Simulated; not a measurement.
# Cu2La2Se2As2, PBE: a self-consistent calculation at fixed positions

Program: an electronic-structure code (development build), plane waves with its own PAW datasets. The cell is a known structure type with other elements put in, at an estimated volume. It was generated, and needn't be a real material.

## Input

Lengths are in Å, energies in eV and positions fractional. Keys for the starting density, mixing and convergence are left out.

```yaml
crystal:
  lattice:
    - [4.308833, 0.0, 0.0]
    - [0.0, 4.308833, 0.0]
    - [0.0, 0.0, 9.320345]
  atoms:
    - { symbol: Cu, position: [0.25, 0.75, 0.5] }
    - { symbol: Cu, position: [0.75, 0.25, 0.5] }
    - { symbol: La, position: [0.25, 0.25, 0.1398] }
    - { symbol: La, position: [0.75, 0.75, 0.8602] }
    - { symbol: Se, position: [0.25, 0.25, 0.6698] }
    - { symbol: Se, position: [0.75, 0.75, 0.3302] }
    - { symbol: As, position: [0.25, 0.75, 0.0] }
    - { symbol: As, position: [0.75, 0.25, 0.0] }
kpoints:
  mp_grid: { grid: [4, 4, 2], shift: [0.0, 0.0, 0.0] }
magnetization:
  spin_polarized: false
scf:
  occupations: { method: methfessel_paxton, width: 0.0703 }
  lower_state_search: "off"
hamiltonian:
  pseudopotentials: { kind: paw }
  xc: pbe
basis:
  ecutwfc: 420
```

## Result

- Free energy: -46400.8947 eV per cell, -5800.1118 eV per atom (its zero depends on the PAW datasets)
- Energy extrapolated to zero smearing: -46400.8933 eV per cell
- Valence electrons: 122
- k-points at the start of the run: 12
- Spin: not polarised

Electrons near each atom are the smooth valence density's integral over a sphere (radii in Å: Cu 1.40, La 1.40, Se 1.40, As 1.40). The spheres may overlap, only waves up to 11 Å⁻¹ are summed, and the values aren't ionic charges.

| Atom | Electrons |
|---|---|
| Cu 1 | 18.22 |
| Cu 2 | 18.22 |
| La 3 | 8.73 |
| La 4 | 8.73 |
| Se 5 | 14.95 |
| Se 6 | 14.95 |
| As 7 | 14.83 |
| As 8 | 14.83 |

Long-wave Fourier components of the smooth valence density, as its integral over the cell times exp(-iG·r), in electrons:

| h k l | d, Å | Re | Im |
|---|---|---|---|
| 0 0 1 | 9.320 | -10.5 | 0.00 |
| 0 0 2 | 4.660 | 42.0 | 0.00 |
| 0 1 1 | 3.911 | 13.1 | 0.00 |
| 0 1 -1 | 3.911 | -13.1 | 0.00 |
| 1 0 1 | 3.911 | 13.1 | 0.00 |
| 1 0 -1 | 3.911 | -13.1 | 0.00 |
| 0 1 2 | 3.164 | -27.8 | 0.00 |
| 0 1 -2 | 3.164 | 27.8 | 0.00 |
| 1 0 2 | 3.164 | -27.8 | 0.00 |
| 1 0 -2 | 3.164 | 27.8 | 0.00 |
| 0 0 3 | 3.107 | 5.74 | 0.00 |
| 1 1 0 | 3.047 | 19.6 | 0.00 |
| 1 -1 0 | 3.047 | -19.6 | 0.00 |
| 1 1 1 | 2.896 | -3.49 | 0.00 |

This state isn't known to be the ground state.
